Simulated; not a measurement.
# Ti2Ba2Ge2, r2SCAN +U with spin-orbit coupling: a self-consistent calculation at fixed positions

Program: an electronic-structure code (development build), plane waves with its own PAW datasets. The cell is a known structure type with other elements put in, at an estimated volume. It was generated, and needn't be a real material.

## Input

Lengths are in Å, energies in eV and positions fractional. Keys for the starting density, mixing and convergence are left out.

```yaml
crystal:
  lattice:
    - [4.589137, 0.0, 0.0]
    - [0.0, 4.589137, 0.0]
    - [0.0, 0.0, 8.076882]
  atoms:
    - { symbol: Ti, position: [0.0, 0.0, 0.0] }
    - { symbol: Ti, position: [0.5, 0.5, 0.0] }
    - { symbol: Ba, position: [0.5, 0.0, 0.668] }
    - { symbol: Ba, position: [0.0, 0.5, 0.332] }
    - { symbol: Ge, position: [0.5, 0.0, 0.1905] }
    - { symbol: Ge, position: [0.0, 0.5, 0.8095] }
kpoints:
  mp_grid: { grid: [4, 4, 3], shift: [0.0, 0.0, 0.5] }
magnetization:
  noncollinear: true
  spin_orbit: true
scf:
  occupations: { method: fermi_dirac }
hamiltonian:
  pseudopotentials: { kind: paw_fr }
  xc: r2scan
  hubbard:
    projectors: all-electron-ortho-atomic
    sites: [{ species: Ti, l: d, u_eff: 4.7 }]
basis:
  ecutwfc: 500
```

## Result

- Free energy: -25504.4752 eV per cell, -4250.7459 eV per atom (its zero depends on the PAW datasets)
- Energy extrapolated to zero smearing: -25504.4467 eV per cell
- Valence electrons: 72
- k-points at the start of the run: 26 (the crystal's symmetry wasn't imposed)
- Spin: spinor wavefunctions, with every site's spin moment under 0.01 μB

Electrons near each atom are the smooth valence density's integral over a sphere (radii in Å: Ti 1.40, Ba 1.40, Ge 1.40). The spheres may overlap, only waves up to 11 Å⁻¹ are summed, and the values aren't ionic charges.

| Atom | Electrons |
|---|---|
| Ti 1 | 10.64 |
| Ti 2 | 10.64 |
| Ba 3 | 7.40 |
| Ba 4 | 7.40 |
| Ge 5 | 13.07 |
| Ge 6 | 13.07 |

Eigenvalues of the Hubbard occupation matrices (spin and orbital together):

- Ti 1 3d: 0.07 0.07 0.10 0.10 0.11 0.11 0.16 0.16 0.86 0.86
- Ti 2 3d: 0.07 0.07 0.10 0.10 0.11 0.11 0.16 0.16 0.86 0.86

Long-wave Fourier components of the smooth valence density, as its integral over the cell times exp(-iG·r), in electrons:

| h k l | d, Å | Re | Im |
|---|---|---|---|
| 0 0 1 | 8.077 | 23.5 | 0.00 |
| 1 0 0 | 4.589 | 0.00 | -0.08 |
| 0 0 2 | 4.038 | -4.76 | 0.00 |
| 0 1 1 | 3.990 | 0.00 | -12.0 |
| 0 1 -1 | 3.990 | 0.00 | 12.0 |
| 1 0 1 | 3.990 | 0.00 | 12.0 |
| 1 0 -1 | 3.990 | 0.00 | -12.1 |
| 1 1 0 | 3.245 | -13.0 | 0.00 |
| 1 -1 0 | 3.245 | -13.0 | 0.00 |
| 0 1 2 | 3.032 | 0.00 | -19.2 |
| 0 1 -2 | 3.032 | 0.00 | 19.2 |
| 1 0 2 | 3.032 | 0.00 | 19.2 |
| 1 0 -2 | 3.032 | 0.00 | -19.3 |
| 1 1 1 | 3.011 | 10.9 | 0.00 |

A later search on this cell and these settings reached a state 442 meV per atom lower, so the state above isn't the ground state.
